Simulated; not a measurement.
# Nb2P2S2, PBE: a self-consistent calculation at fixed positions

Program: an electronic-structure code (development build), plane waves with its own PAW datasets. The cell matches entry 4343765 of the Crystallography Open Database, at 0.993 times its volume per atom.

## Input

Lengths are in Å, energies in eV and positions fractional. Keys for the starting density, mixing and convergence are left out.

```yaml
crystal:
  lattice:
    - [0.0, 0.0, 4.713523]
    - [3.429649, 0.0, 0.0]
    - [1.714824, 5.925571, -2.356761]
  atoms:
    - { symbol: Nb, position: [0.6232, 0.8768, 0.2464], spin: 1, spin_axis: [0.40646, 0.57921, 0.70662] }
    - { symbol: Nb, position: [0.3768, 0.1232, 0.7536], spin: 1, spin_axis: [-0.69816, 0.0519, 0.71406] }
    - { symbol: P, position: [0.235, 0.5, 0.0] }
    - { symbol: P, position: [0.765, 0.5, 0.0] }
    - { symbol: S, position: [0.212, 0.788, 0.424] }
    - { symbol: S, position: [0.788, 0.212, 0.576] }
kpoints:
  mp_grid: { grid: [4, 6, 3], shift: [0.0, 0.5, 0.0] }
magnetization:
  noncollinear: true
  spin_orbit: false
scf:
  occupations: { method: fermi_dirac }
hamiltonian:
  pseudopotentials: { kind: paw }
  xc: pbe
basis:
  ecutwfc: 420
```

## Result

- Free energy: -12425.1588 eV per cell, -2070.8598 eV per atom (its zero depends on the PAW datasets)
- Energy extrapolated to zero smearing: -12425.1045 eV per cell
- Valence electrons: 48
- k-points at the start of the run: 36
- Spin: spinor wavefunctions, with every site's spin moment under 0.01 μB

Electrons near each atom are the smooth valence density's integral over a sphere (radii in Å: Nb 1.40, P 1.39, S 1.32). The spheres may overlap, only waves up to 11 Å⁻¹ are summed, and the values aren't ionic charges.

| Atom | Electrons |
|---|---|
| Nb 1 | 11.48 |
| Nb 2 | 11.48 |
| P 3 | 4.95 |
| P 4 | 4.95 |
| S 5 | 5.46 |
| S 6 | 5.46 |

Long-wave Fourier components of the smooth valence density, as its integral over the cell times exp(-iG·r), in electrons:

| h k l | d, Å | Re | Im |
|---|---|---|---|
| 0 0 1 | 5.926 | -0.44 | 0.00 |
| 1 0 0 | 4.380 | -10.9 | 0.00 |
| 1 0 -1 | 4.380 | -10.9 | 0.00 |
| 0 1 1 | 3.295 | 7.84 | 0.00 |
| 0 1 0 | 3.295 | 7.84 | 0.00 |
| 1 0 1 | 3.028 | 5.99 | 0.00 |
| 1 0 -2 | 3.028 | 5.99 | 0.00 |
| 0 0 2 | 2.963 | -6.82 | 0.00 |
| 1 -1 -1 | 2.773 | -8.06 | 0.00 |
| 1 1 0 | 2.773 | -8.06 | 0.00 |
| 0 1 2 | 2.590 | -12.5 | 0.00 |
| 0 1 -1 | 2.590 | -12.5 | 0.00 |
| 1 1 1 | 2.512 | -3.67 | 0.00 |
| 1 1 -1 | 2.512 | -3.66 | 0.00 |

This state isn't known to be the ground state.
